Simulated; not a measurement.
# S4Tl3Ta, PBE: a self-consistent calculation at fixed positions

Program: an electronic-structure code (development build), plane waves with its own PAW datasets. The cell matches entry 2310548 of the Crystallography Open Database, at 1.034 times its volume per atom.

## Input

Lengths are in Å, energies in eV and positions fractional. Keys for the starting density, mixing and convergence are left out.

```yaml
crystal:
  lattice:
    - [-3.877557, 3.877557, 3.877557]
    - [3.877557, -3.877557, 3.877557]
    - [3.877557, 3.877557, -3.877557]
  atoms:
    - { symbol: S, position: [0.36, 0.36, 0.36] }
    - { symbol: S, position: [0.64, 0.0, 0.0] }
    - { symbol: S, position: [0.0, 0.0, 0.64] }
    - { symbol: S, position: [0.0, 0.64, 0.0] }
    - { symbol: Tl, position: [0.0, 0.5, 0.5] }
    - { symbol: Tl, position: [0.5, 0.0, 0.5] }
    - { symbol: Tl, position: [0.5, 0.5, 0.0] }
    - { symbol: Ta, position: [0.0, 0.0, 0.0] }
kpoints:
  mp_grid: { grid: [4, 4, 4], shift: [0.5, 0.5, 0.5] }
magnetization:
  spin_polarized: false
scf:
  occupations: { method: methfessel_paxton, width: 0.1033 }
  lower_state_search: "off"
hamiltonian:
  pseudopotentials: { kind: paw }
  xc: pbe
basis:
  ecutwfc: 420
```

## Result

- Free energy: -47877.9308 eV per cell, -5984.7414 eV per atom (its zero depends on the PAW datasets)
- Energy extrapolated to zero smearing: -47877.9308 eV per cell
- Valence electrons: 76
- k-points at the start of the run: 6
- Spin: not polarised

Electrons near each atom are the smooth valence density's integral over a sphere (radii in Å: S 1.32, Tl 1.40, Ta 1.40). The spheres may overlap, only waves up to 11 Å⁻¹ are summed, and the values aren't ionic charges.

| Atom | Electrons |
|---|---|
| S 1 | 5.24 |
| S 2 | 5.24 |
| S 3 | 5.24 |
| S 4 | 5.24 |
| Tl 5 | 11.14 |
| Tl 6 | 11.14 |
| Tl 7 | 11.14 |
| Ta 8 | 11.06 |

Long-wave Fourier components of the smooth valence density, as its integral over the cell times exp(-iG·r), in electrons:

| h k l | d, Å | Re | Im |
|---|---|---|---|
| 0 0 1 | 5.484 | 3.22 | 0.00 |
| 0 1 0 | 5.484 | 3.22 | 0.00 |
| 0 1 -1 | 5.484 | 3.22 | 0.00 |
| 1 0 0 | 5.484 | 3.22 | 0.00 |
| 1 0 -1 | 5.484 | 3.22 | 0.00 |
| 1 -1 0 | 5.484 | 3.22 | 0.00 |
| 1 1 -1 | 3.878 | 24.7 | 0.00 |
| 1 -1 1 | 3.878 | 24.7 | 0.00 |
| 1 -1 -1 | 3.878 | 24.7 | 0.00 |
| 0 1 1 | 3.166 | -1.86 | 7.33 |
| 0 1 -2 | 3.166 | -1.86 | 7.33 |
| 1 0 1 | 3.166 | -1.86 | 7.33 |
| 1 0 -2 | 3.166 | -1.86 | 7.33 |
| 1 -2 0 | 3.166 | -1.86 | 7.33 |

This state isn't known to be the ground state.
